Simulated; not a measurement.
# Co2Pb2Br6, PBE: a self-consistent calculation at fixed positions

Program: an electronic-structure code (development build), plane waves with its own PAW datasets. The cell is a known structure type with other elements put in, at an estimated volume. It was generated, and needn't be a real material.

## Input

Lengths are in Å, energies in eV and positions fractional. Keys for the starting density, mixing and convergence are left out.

```yaml
crystal:
  lattice:
    - [3.541098, 6.133359, 0.0]
    - [-3.541098, 6.133359, 0.0]
    - [0.0, 0.0, 6.049294]
  atoms:
    - { symbol: Co, position: [0.0, 0.0, 0.0] }
    - { symbol: Co, position: [0.0, 0.0, 0.5] }
    - { symbol: Pb, position: [0.3333, 0.3334, 0.75] }
    - { symbol: Pb, position: [0.6666, 0.6667, 0.25] }
    - { symbol: Br, position: [0.157, 0.686, 0.25] }
    - { symbol: Br, position: [0.314, 0.843, 0.75] }
    - { symbol: Br, position: [0.157, 0.157, 0.25] }
    - { symbol: Br, position: [0.843, 0.314, 0.75] }
    - { symbol: Br, position: [0.686, 0.157, 0.25] }
    - { symbol: Br, position: [0.843, 0.843, 0.75] }
kpoints:
  mp_grid: { grid: [3, 3, 3], shift: [0.0, 0.0, 0.0] }
magnetization:
  spin_polarized: false
scf:
  occupations: { method: gaussian, width: 0.1939 }
  lower_state_search: "off"
hamiltonian:
  pseudopotentials: { kind: paw }
  xc: pbe
basis:
  ecutwfc: 420
```

## Result

- Free energy: -50766.0175 eV per cell, -5076.6017 eV per atom (its zero depends on the PAW datasets)
- Energy extrapolated to zero smearing: -50765.9166 eV per cell
- Valence electrons: 104
- k-points at the start of the run: 8
- Spin: not polarised

Electrons near each atom are the smooth valence density's integral over a sphere (radii in Å: Co 1.39, Pb 1.40, Br 1.40). The spheres may overlap, only waves up to 11 Å⁻¹ are summed, and the values aren't ionic charges.

| Atom | Electrons |
|---|---|
| Co 1 | 16.76 |
| Co 2 | 16.76 |
| Pb 3 | 11.71 |
| Pb 4 | 11.71 |
| Br 5 | 6.13 |
| Br 6 | 6.13 |
| Br 7 | 6.12 |
| Br 8 | 6.13 |
| Br 9 | 6.13 |
| Br 10 | 6.12 |

Long-wave Fourier components of the smooth valence density, as its integral over the cell times exp(-iG·r), in electrons:

| h k l | d, Å | Re | Im |
|---|---|---|---|
| 0 1 0 | 6.133 | 27.8 | 0.00 |
| 1 0 0 | 6.133 | 27.8 | 0.00 |
| 1 1 0 | 6.133 | 27.8 | 0.00 |
| 0 1 1 | 4.307 | 10.1 | -0.01 |
| 0 1 -1 | 4.307 | -10.1 | 0.01 |
| 1 0 1 | 4.307 | 10.1 | 0.01 |
| 1 0 -1 | 4.307 | -10.1 | -0.01 |
| 1 1 1 | 4.307 | -10.1 | 0.00 |
| 1 1 -1 | 4.307 | 10.1 | 0.00 |
| 1 -1 0 | 3.541 | 37.1 | 0.01 |
| 1 2 0 | 3.541 | 37.1 | -0.01 |
| 2 1 0 | 3.541 | 37.1 | 0.01 |
| 0 2 0 | 3.067 | 9.16 | 0.00 |
| 2 0 0 | 3.067 | 9.16 | 0.00 |

This state isn't known to be the ground state.
